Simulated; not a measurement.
# Hf2Si2Se2B, PBE: a self-consistent calculation at fixed positions

Program: an electronic-structure code (development build), plane waves with its own PAW datasets. The cell is a crystal's, with a point defect. It was generated, and needn't be a real material.

## Input

Lengths are in Å, energies in eV and positions fractional. Keys for the starting density, mixing and convergence are left out.

```yaml
crystal:
  lattice:
    - [3.748187, -0.064393, -0.00987]
    - [-0.064393, 3.771529, 0.03199]
    - [-0.022623, 0.073322, 8.417363]
  atoms:
    - { symbol: Hf, position: [0.011131, 0.508753, 0.255643] }
    - { symbol: Hf, position: [0.509848, 0.012894, 0.739311] }
    - { symbol: Si, position: [0.984985, 0.002094, 0.998847] }
    - { symbol: Si, position: [0.491142, 0.501817, 0.007564] }
    - { symbol: Se, position: [0.006306, 0.510957, 0.612002] }
    - { symbol: Se, position: [0.508656, 0.98054, 0.382533] }
    - { symbol: B, position: [0.393316, 0.927162, 0.160392] }
kpoints:
  mp_grid: { grid: [5, 5, 2], shift: [0.5, 0.0, 0.0] }
magnetization:
  spin_polarized: false
scf:
  occupations: { method: fermi_dirac }
  lower_state_search: "off"
hamiltonian:
  pseudopotentials: { kind: paw }
  xc: pbe
total_charge: 1
basis:
  ecutwfc: 420
```

## Result

- Free energy: -43825.5835 eV per cell, -6260.7976 eV per atom (its zero depends on the PAW datasets)
- Energy extrapolated to zero smearing: -43825.5351 eV per cell
- Valence electrons: 94
- k-points at the start of the run: 26
- Spin: not polarised

Electrons near each atom are the smooth valence density's integral over a sphere (radii in Å: Hf 1.40, Si 1.40, Se 1.40, B 1.15). The spheres may overlap, only waves up to 11 Å⁻¹ are summed, and the values aren't ionic charges.

| Atom | Electrons |
|---|---|
| Hf 1 | 23.97 |
| Hf 2 | 23.70 |
| Si 3 | 3.50 |
| Si 4 | 3.50 |
| Se 5 | 15.03 |
| Se 6 | 15.27 |
| B 7 | 3.12 |

Long-wave Fourier components of the smooth valence density, as its integral over the cell times exp(-iG·r), in electrons:

| h k l | d, Å | Re | Im |
|---|---|---|---|
| 0 0 1 | 8.416 | -16.9 | -2.83 |
| 0 0 2 | 4.208 | -34.4 | -3.22 |
| 0 1 0 | 3.769 | 1.39 | 2.70 |
| 1 0 0 | 3.747 | -1.28 | -1.08 |
| 0 1 1 | 3.462 | 4.26 | 19.6 |
| 1 0 -1 | 3.429 | 2.24 | 20.1 |
| 0 1 -1 | 3.418 | -3.11 | -21.9 |
| 1 0 1 | 3.417 | -3.07 | -21.3 |
| 0 1 2 | 2.832 | -1.30 | 16.8 |
| 0 0 3 | 2.805 | 16.9 | 0.59 |
| 1 0 -2 | 2.805 | 2.49 | 16.9 |
| 1 0 2 | 2.792 | -0.55 | -15.8 |
| 0 1 -2 | 2.784 | -0.74 | -15.9 |
| 1 -1 0 | 2.704 | -52.0 | 1.29 |

This state isn't known to be the ground state.
